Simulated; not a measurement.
# Si2Pt2Th, HSE06 with spin-orbit coupling: a self-consistent calculation at fixed positions

Program: an electronic-structure code (development build), plane waves with its own PAW datasets. The cell matches entry 1538199 of the Crystallography Open Database, at 1.007 times its volume per atom.

## Input

Lengths are in Å, energies in eV and positions fractional. Keys for the starting density, mixing and convergence are left out.

```yaml
crystal:
  lattice:
    - [0.0, 4.265487, 0.0]
    - [4.265487, 0.0, 0.0]
    - [2.132743, 2.132743, -4.904142]
  atoms:
    - { symbol: Si, position: [0.375, 0.375, 0.25] }
    - { symbol: Si, position: [0.625, 0.625, 0.75] }
    - { symbol: Pt, position: [0.75, 0.25, 0.5] }
    - { symbol: Pt, position: [0.25, 0.75, 0.5] }
    - { symbol: Th, position: [0.0, 0.0, 0.0] }
kpoints:
  mp_grid: { grid: [3, 3, 2], shift: [0, 0, 0] }
magnetization:
  noncollinear: true
  spin_orbit: true
scf:
  occupations: { method: fermi_dirac }
hamiltonian:
  pseudopotentials: { kind: paw_fr }
  xc: hse06
basis:
  ecutwfc: 420
```

## Result

The hybrid ran on the mesh above. Its free energy and density were then corrected to a 5×5×4 mesh, by adding the change that a PBE run showed between the two meshes.

- Free energy: -39620.3458 eV per cell, -7924.0692 eV per atom (its zero depends on the PAW datasets)
- Valence electrons: 56
- k-points at the start of the run: 8
- Spin: spinor wavefunctions, with every site's spin moment under 0.01 μB

Electrons near each atom are the smooth valence density's integral over a sphere (radii in Å: Si 1.40, Pt 1.40, Th 1.40). The spheres may overlap, only waves up to 11 Å⁻¹ are summed, and the values aren't ionic charges.

| Atom | Electrons |
|---|---|
| Si 1 | 3.80 |
| Si 2 | 3.80 |
| Pt 3 | 17.31 |
| Pt 4 | 17.31 |
| Th 5 | 8.43 |

Long-wave Fourier components of the smooth valence density, as its integral over the cell times exp(-iG·r), in electrons:

| h k l | d, Å | Re | Im |
|---|---|---|---|
| 0 0 1 | 4.904 | -22.0 | 0.00 |
| 0 1 0 | 3.912 | 3.16 | 0.00 |
| 0 1 1 | 3.912 | 3.16 | 0.00 |
| 1 0 0 | 3.912 | 3.16 | 0.00 |
| 1 0 1 | 3.912 | 3.16 | 0.00 |
| 1 1 1 | 3.016 | -16.0 | 0.00 |
| 1 -1 0 | 3.016 | -16.0 | 0.00 |
| 0 1 2 | 2.595 | 3.47 | 0.00 |
| 0 1 -1 | 2.595 | 3.48 | 0.00 |
| 1 0 2 | 2.595 | 3.47 | 0.00 |
| 1 0 -1 | 2.595 | 3.48 | 0.00 |
| 1 1 0 | 2.569 | 21.0 | 0.00 |
| 1 -1 1 | 2.569 | 21.0 | 0.00 |
| 1 -1 -1 | 2.569 | 21.0 | 0.00 |

This state isn't known to be the ground state.
